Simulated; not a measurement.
# TmGe2Co2, a composed functional: a self-consistent calculation at fixed positions

Program: an electronic-structure code (development build), plane waves with its own PAW datasets. The cell is a known structure type with other elements put in, at an estimated volume. It was generated, and needn't be a real material.

## Input

Lengths are in Å, energies in eV and positions fractional. Keys for the starting density, mixing and convergence are left out.

```yaml
crystal:
  lattice:
    - [0.0, 3.97037, 0.0]
    - [3.97037, 0.0, 0.0]
    - [1.985185, 1.985185, -5.041541]
  atoms:
    - { symbol: Tm, position: [0.0, 0.0, 0.0] }
    - { symbol: Ge, position: [0.3725, 0.3725, 0.255] }
    - { symbol: Ge, position: [0.6275, 0.6275, 0.745] }
    - { symbol: Co, position: [0.75, 0.25, 0.5] }
    - { symbol: Co, position: [0.25, 0.75, 0.5] }
kpoints:
  mp_grid: { grid: [5, 5, 4], shift: [0.5, 0.5, 0.0] }
magnetization:
  spin_polarized: false
scf:
  occupations: { method: fermi_dirac }
  lower_state_search: "off"
hamiltonian:
  pseudopotentials: { kind: paw }
  xc: { exchange: { slater: 0.19, pbe: 0.81 }, correlation: pbe }
basis:
  ecutwfc: 420
```

## Result

- Free energy: -31618.9810 eV per cell, -6323.7962 eV per atom (its zero depends on the PAW datasets)
- Energy extrapolated to zero smearing: -31618.7615 eV per cell
- Valence electrons: 85
- k-points at the start of the run: 33
- Spin: not polarised

Electrons near each atom are the smooth valence density's integral over a sphere (radii in Å: Tm 1.40, Ge 1.40, Co 1.39). The spheres may overlap, only waves up to 11 Å⁻¹ are summed, and the values aren't ionic charges.

| Atom | Electrons |
|---|---|
| Tm 1 | 20.90 |
| Ge 2 | 13.37 |
| Ge 3 | 13.37 |
| Co 4 | 16.86 |
| Co 5 | 16.86 |

Long-wave Fourier components of the smooth valence density, as its integral over the cell times exp(-iG·r), in electrons:

| h k l | d, Å | Re | Im |
|---|---|---|---|
| 0 0 1 | 5.042 | -11.5 | 0.00 |
| 0 1 0 | 3.694 | 2.56 | 0.00 |
| 0 1 1 | 3.694 | 2.56 | 0.00 |
| 1 0 0 | 3.694 | 2.56 | 0.00 |
| 1 0 1 | 3.694 | 2.56 | 0.00 |
| 1 1 1 | 2.808 | 9.37 | 0.00 |
| 1 -1 0 | 2.808 | 9.37 | 0.00 |
| 0 1 2 | 2.565 | 27.2 | 0.00 |
| 0 1 -1 | 2.565 | 27.2 | 0.00 |
| 1 0 2 | 2.565 | 27.2 | 0.00 |
| 1 0 -1 | 2.565 | 27.2 | 0.00 |
| 0 0 2 | 2.521 | 19.4 | 0.00 |
| 1 1 0 | 2.453 | 35.6 | 0.00 |
| 1 1 2 | 2.453 | 35.6 | 0.00 |

This state isn't known to be the ground state.
